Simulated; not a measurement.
# Cs5H5, a composed functional: a self-consistent calculation at fixed positions

Program: an electronic-structure code (development build), plane waves with its own PAW datasets. The cell is a slab in vacuum. It was generated, and needn't be a real material.

## Input

Lengths are in Å, energies in eV and positions fractional. Keys for the starting density, mixing and convergence are left out.

```yaml
crystal:
  lattice:
    - [4.380275, 0.0, 0.0]
    - [0.108722, -6.479702, 0.0]
    - [0.0, 0.0, 26.0035724]
  atoms:
    - { symbol: Cs, position: [0.325304, 0.260762, 0.32687816] }
    - { symbol: Cs, position: [0.756188, 0.706206, 0.43121123] }
    - { symbol: Cs, position: [0.121916, 0.148395, 0.50328478] }
    - { symbol: Cs, position: [0.664056, 0.639386, 0.58442648] }
    - { symbol: Cs, position: [0.133626, 0.12383, 0.67312184] }
    - { symbol: H, position: [0.279597, 0.746648, 0.33117468] }
    - { symbol: H, position: [0.723391, 0.222857, 0.42757078] }
    - { symbol: H, position: [0.187173, 0.692896, 0.49676425] }
    - { symbol: H, position: [0.635627, 0.165484, 0.58409577] }
    - { symbol: H, position: [0.071881, 0.562342, 0.67162251] }
kpoints:
  mp_grid: { grid: [4, 3, 1], shift: [0.0, 0.0, 0.0] }
magnetization:
  spin_polarized: false
scf:
  occupations: { method: fermi_dirac }
  lower_state_search: "off"
hamiltonian:
  pseudopotentials: { kind: paw }
  xc: { exchange: b88, correlation: vwn5 }
efield:
  axis: 3
  dipole_correction: true
basis:
  ecutwfc: 420
```

## Result

- Free energy: -28873.5263 eV per cell, -2887.3526 eV per atom (its zero depends on the PAW datasets)
- Energy extrapolated to zero smearing: -28873.5262 eV per cell
- Valence electrons: 50
- k-points at the start of the run: 7
- Spin: not polarised

Electrons near each atom are the smooth valence density's integral over a sphere (radii in Å: Cs 1.40, H 0.66). The spheres may overlap, only waves up to 11 Å⁻¹ are summed, and the values aren't ionic charges.

| Atom | Electrons |
|---|---|
| Cs 1 | 6.68 |
| Cs 2 | 6.72 |
| Cs 3 | 6.72 |
| Cs 4 | 6.71 |
| Cs 5 | 6.69 |
| H 6 | 0.60 |
| H 7 | 0.64 |
| H 8 | 0.66 |
| H 9 | 0.63 |
| H 10 | 0.62 |

Long-wave Fourier components of the smooth valence density, as its integral over the cell times exp(-iG·r), in electrons:

| h k l | d, Å | Re | Im |
|---|---|---|---|
| 0 0 1 | 26.004 | -36.5 | 0.99 |
| 0 0 2 | 13.002 | 9.46 | -1.27 |
| 0 0 3 | 8.668 | 6.67 | 0.62 |
| 0 0 4 | 6.501 | -3.42 | 0.63 |
| 0 1 0 | 6.480 | 1.35 | -4.29 |
| 0 1 1 | 6.287 | -1.14 | 2.71 |
| 0 1 -1 | 6.287 | 0.39 | -2.10 |
| 0 1 2 | 5.799 | -0.68 | 4.76 |
| 0 1 -2 | 5.799 | -1.16 | 7.63 |
| 0 0 5 | 5.201 | -6.15 | -1.90 |
| 0 1 3 | 5.190 | 1.21 | -7.80 |
| 0 1 -3 | 5.190 | -1.49 | -3.85 |
| 0 1 4 | 4.589 | 1.00 | 1.02 |
| 0 1 -4 | 4.589 | 6.22 | -6.58 |

This state isn't known to be the ground state.
